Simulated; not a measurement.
# Cr2Cl4, PBEsol with spin-orbit coupling: a self-consistent calculation at fixed positions

Program: an electronic-structure code (development build), plane waves with its own PAW datasets. The cell is a known structure type with other elements put in, at an estimated volume. It was generated, and needn't be a real material. It carries a charge of -1 e.

## Input

Lengths are in Å, energies in eV and positions fractional. Keys for the starting density, mixing and convergence are left out.

```yaml
crystal:
  lattice:
    - [3.58887137, -2.0720344, 5.851377]
    - [-1.79443518, 3.10805617, 0.0]
    - [3.58887137, 2.0720344, -5.851377]
  atoms:
    - { symbol: Cr, position: [0.0, 0.0, 0.0], spin: 3, spin_axis: [0.50053, 0.28898, -0.81607] }
    - { symbol: Cr, position: [0.5, 0.0, 0.5], spin: -3, spin_axis: [0.50053, 0.28898, -0.81607] }
    - { symbol: Cl, position: [0.0, 0.5, 0.25] }
    - { symbol: Cl, position: [0.5, 0.5, 0.75] }
    - { symbol: Cl, position: [0.0, 0.5, 0.75] }
    - { symbol: Cl, position: [0.5, 0.5, 0.25] }
kpoints:
  mp_grid: { grid: [4, 6, 3], shift: [0.0, 0.0, 0.0] }
magnetization:
  noncollinear: true
  spin_orbit: true
scf:
  occupations: { method: fermi_dirac, width: 0.0188 }
hamiltonian:
  pseudopotentials: { kind: paw_fr }
  xc: pbesol
total_charge: -1
basis:
  ecutwfc: 420
```

## Result

- Free energy: -10939.5775 eV per cell, -1823.2629 eV per atom (its zero depends on the PAW datasets)
- Energy extrapolated to zero smearing: -10939.5703 eV per cell
- Valence electrons: 57
- k-points at the start of the run: 38
- Spin: spinor wavefunctions
- Total spin moment of the cell: about (0.0, 0.0, 0.0) μB

Electrons near each atom are the smooth valence density's integral over a sphere (radii in Å: Cr 1.40, Cl 1.28). The spheres may overlap, only waves up to 11 Å⁻¹ are summed, and the values aren't ionic charges. The spin moments are the program's own, under a smooth weight round each atom that overlaps its neighbours', so an atom can show some of a neighbour's spin and they needn't add up to the total.

| Atom | Electrons | Spin moment (x, y, z), μB |
|---|---|---|
| Cr 1 | 13.14 | 1.71, 1.01, -2.92 |
| Cr 2 | 13.14 | -1.71, -1.01, 2.92 |
| Cl 3 | 6.29 | 0.02, 0.01, -0.03 |
| Cl 4 | 6.29 | -0.02, -0.01, 0.03 |
| Cl 5 | 6.29 | 0.02, 0.01, -0.03 |
| Cl 6 | 6.29 | -0.02, -0.01, 0.03 |

Long-wave Fourier components of the smooth valence density, as the integral over the cell of the density times exp(-iG·r), in electrons:

| h k l | d, Å | Re | Im |
|---|---|---|---|
| 1 0 -1 | 5.851 | 24.6 | 0.00 |
| 1 -1 -1 | 3.061 | 19.1 | 0.00 |
| 1 0 1 | 3.061 | 19.1 | 0.00 |
| 1 -1 1 | 3.061 | 19.1 | 0.00 |
| 0 1 0 | 2.930 | 5.03 | 0.00 |
| 0 0 2 | 2.930 | 5.03 | 0.00 |
| 2 -1 0 | 2.930 | 5.03 | 0.00 |
| 2 0 -2 | 2.926 | 5.08 | 0.00 |
| 2 0 0 | 2.536 | 27.3 | 0.00 |
| 2 -1 -2 | 2.536 | 27.4 | 0.00 |
| 0 1 -2 | 2.536 | 27.4 | 0.00 |
| 1 1 -1 | 2.327 | 15.5 | 0.00 |
| 1 0 -3 | 2.327 | 15.6 | 0.00 |
| 3 -1 -1 | 2.327 | 15.5 | 0.00 |

This state isn't known to be the ground state.
